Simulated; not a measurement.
# P8Co4, PBE: a self-consistent calculation at fixed positions

Program: an electronic-structure code (development build), plane waves with its own PAW datasets. The cell is a slab in vacuum. It was generated, and needn't be a real material.

## Input

Lengths are in Å, energies in eV and positions fractional. Keys for the starting density, mixing and convergence are left out.

```yaml
crystal:
  lattice:
    - [5.467035, 0.0, 0.0]
    - [-0.066005, -5.677022, 0.0]
    - [0.0, 0.0, 15.818839]
  atoms:
    - { symbol: P, position: [0.109335, 0.368572, 0.046221] }
    - { symbol: P, position: [0.133139, 0.863158, 0.148292] }
    - { symbol: P, position: [0.646773, 0.60874, 0.141282] }
    - { symbol: P, position: [0.637743, 0.118928, 0.038672] }
    - { symbol: Co, position: [0.264532, 0.004683, 0.015687] }
    - { symbol: Co, position: [0.990375, 0.505114, 0.166454] }
    - { symbol: Co, position: [0.501056, 0.993359, 0.166384] }
    - { symbol: Co, position: [0.769884, 0.490351, 0.021866] }
    - { symbol: P, position: [0.961456, 0.596257, 0.310362] }
    - { symbol: P, position: [0.87329, 0.135312, 0.194825] }
    - { symbol: P, position: [0.369013, 0.354151, 0.203218] }
    - { symbol: P, position: [0.46472, 0.865668, 0.306205] }
kpoints:
  mp_grid: { grid: [4, 3, 1], shift: [0.5, 0.0, 0.0] }
magnetization:
  spin_polarized: false
scf:
  occupations: { method: fermi_dirac }
  lower_state_search: "off"
hamiltonian:
  pseudopotentials: { kind: paw }
  xc: pbe
basis:
  ecutwfc: 420
```

## Result

- Free energy: -26545.6392 eV per cell, -2212.1366 eV per atom (its zero depends on the PAW datasets)
- Energy extrapolated to zero smearing: -26545.4741 eV per cell
- Valence electrons: 108
- k-points at the start of the run: 6
- Spin: not polarised

Electrons near each atom are the smooth valence density's integral over a sphere (radii in Å: P 1.39, Co 1.39). The spheres may overlap, only waves up to 11 Å⁻¹ are summed, and the values aren't ionic charges.

| Atom | Electrons |
|---|---|
| P 1 | 4.88 |
| P 2 | 4.87 |
| P 3 | 5.13 |
| P 4 | 4.62 |
| Co 5 | 16.62 |
| Co 6 | 17.86 |
| Co 7 | 17.50 |
| Co 8 | 17.07 |
| P 9 | 3.94 |
| P 10 | 4.64 |
| P 11 | 4.50 |
| P 12 | 3.92 |

Long-wave Fourier components of the smooth valence density, as its integral over the cell times exp(-iG·r), in electrons:

| h k l | d, Å | Re | Im |
|---|---|---|---|
| 0 0 1 | 15.819 | 64.9 | -61.3 |
| 0 0 2 | 7.909 | 7.36 | -47.8 |
| 0 1 0 | 5.677 | -0.66 | -1.32 |
| 1 0 0 | 5.467 | 1.21 | 1.68 |
| 0 1 1 | 5.343 | 2.96 | -4.83 |
| 0 1 -1 | 5.343 | -2.18 | -7.46 |
| 0 0 3 | 5.273 | -3.10 | -11.6 |
| 1 0 1 | 5.167 | 2.48 | 0.61 |
| 1 0 -1 | 5.167 | -0.52 | 1.69 |
| 0 1 2 | 4.612 | -2.29 | -5.22 |
| 0 1 -2 | 4.612 | 3.81 | -7.11 |
| 1 0 2 | 4.497 | 2.94 | -0.86 |
| 1 0 -2 | 4.497 | -1.62 | 0.81 |
| 1 -1 0 | 3.961 | -33.8 | -26.8 |

This state isn't known to be the ground state.
